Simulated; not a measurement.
# Si2Y, PBE: a self-consistent calculation at fixed positions

Program: an electronic-structure code (development build), plane waves with its own PAW datasets. The cell matches entry 1541215 of the Crystallography Open Database, at 1.002 times its volume per atom.

## Input

Lengths are in Å, energies in eV and positions fractional. Keys for the starting density, mixing and convergence are left out.

```yaml
crystal:
  lattice:
    - [3.852168, 0.0, 0.0]
    - [-1.926084, 3.336078, 0.0]
    - [0.0, 0.0, 4.142331]
  atoms:
    - { symbol: Si, position: [0.3333, 0.6667, 0.5] }
    - { symbol: Si, position: [0.6666, 0.3333, 0.5] }
    - { symbol: "Y", position: [0.0, 0.0, 0.0] }
kpoints:
  mp_grid: { grid: [5, 5, 4], shift: [0.0, 0.0, 0.0] }
magnetization:
  spin_polarized: false
scf:
  occupations: { method: fermi_dirac }
  lower_state_search: "off"
hamiltonian:
  pseudopotentials: { kind: paw }
  xc: pbe
basis:
  ecutwfc: 420
```

## Result

- Free energy: -5121.6910 eV per cell, -1707.2303 eV per atom (its zero depends on the PAW datasets)
- Energy extrapolated to zero smearing: -5121.6711 eV per cell
- Valence electrons: 19
- k-points at the start of the run: 27
- Spin: not polarised

Electrons near each atom are the smooth valence density's integral over a sphere (radii in Å: Si 1.40, Y 1.40). The spheres may overlap, only waves up to 11 Å⁻¹ are summed, and the values aren't ionic charges.

| Atom | Electrons |
|---|---|
| Si 1 | 3.92 |
| Si 2 | 3.92 |
| Y 3 | 9.00 |

Long-wave Fourier components of the smooth valence density, as its integral over the cell times exp(-iG·r), in electrons:

| h k l | d, Å | Re | Im |
|---|---|---|---|
| 0 0 1 | 4.142 | 2.97 | 0.00 |
| 0 1 0 | 3.336 | 4.45 | 0.00 |
| 1 0 0 | 3.336 | 4.45 | 0.00 |
| 1 -1 0 | 3.336 | 4.45 | 0.00 |
| 0 1 1 | 2.598 | 5.00 | 0.00 |
| 0 1 -1 | 2.598 | 5.00 | 0.00 |
| 1 0 1 | 2.598 | 5.00 | 0.00 |
| 1 0 -1 | 2.598 | 5.00 | 0.00 |
| 1 -1 1 | 2.598 | 5.00 | 0.00 |
| 1 -1 -1 | 2.598 | 5.00 | 0.00 |
| 0 0 2 | 2.071 | 3.21 | 0.00 |
| 1 1 0 | 1.926 | 2.53 | 0.00 |
| 1 -2 0 | 1.926 | 2.53 | 0.00 |
| 2 -1 0 | 1.926 | 2.53 | 0.00 |

This state isn't known to be the ground state.
